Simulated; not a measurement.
# B2Tm, r2SCAN: a self-consistent calculation at fixed positions

Program: an electronic-structure code (development build), plane waves with its own PAW datasets. The cell is a known structure type with other elements put in, then strained and with its atoms displaced. It was generated, and needn't be a real material.

## Input

Lengths are in Å, energies in eV and positions fractional. Keys for the starting density, mixing and convergence are left out.

```yaml
crystal:
  lattice:
    - [3.313699, 0.015945, 0.00862]
    - [-1.64304, 2.918351, -0.031608]
    - [0.009306, -0.03403, 3.557881]
  atoms:
    - { symbol: B, position: [0.352892, 0.714916, 0.497605] }
    - { symbol: B, position: [0.637459, 0.316331, 0.546662] }
    - { symbol: Tm, position: [0.982311, 0.961072, 0.972223] }
kpoints:
  mp_grid: { grid: [6, 6, 5], shift: [0.0, 0.5, 0.5] }
magnetization:
  spin_polarized: false
scf:
  occupations: { method: cold, width: 0.0194 }
  lower_state_search: standard
hamiltonian:
  pseudopotentials: { kind: paw }
  xc: r2scan
basis:
  ecutwfc: 500
```

## Result

- Free energy: -13235.6955 eV per cell, -4411.8985 eV per atom (its zero depends on the PAW datasets)
- Energy extrapolated to zero smearing: -13235.6960 eV per cell
- Valence electrons: 29
- k-points at the start of the run: 90
- Spin: not polarised

Electrons near each atom are the smooth valence density's integral over a sphere (radii in Å: B 1.15, Tm 1.40). The spheres may overlap, only waves up to 11 Å⁻¹ are summed, and the values aren't ionic charges.

| Atom | Electrons |
|---|---|
| B 1 | 2.99 |
| B 2 | 3.01 |
| Tm 3 | 21.23 |

Long-wave Fourier components of the smooth valence density, as its integral over the cell times exp(-iG·r), in electrons:

| h k l | d, Å | Re | Im |
|---|---|---|---|
| 0 0 1 | 3.557 | 13.6 | 3.54 |
| 0 1 0 | 2.926 | 14.2 | 3.87 |
| 1 0 0 | 2.895 | 13.6 | 1.66 |
| 1 -1 0 | 2.872 | 13.8 | -2.25 |
| 0 1 -1 | 2.281 | 13.2 | 0.93 |
| 1 0 -1 | 2.251 | 14.0 | -0.60 |
| 1 -1 1 | 2.250 | 13.9 | 0.51 |
| 1 0 1 | 2.240 | 13.0 | 3.50 |
| 0 1 1 | 2.239 | 12.4 | 5.00 |
| 1 -1 -1 | 2.219 | 12.7 | -3.66 |
| 0 0 2 | 1.779 | 9.91 | 3.30 |
| 1 1 0 | 1.688 | 9.17 | 3.29 |
| 1 -2 0 | 1.674 | 8.95 | -3.42 |
| 2 -1 0 | 1.657 | 9.60 | -0.15 |

This state isn't known to be the ground state.
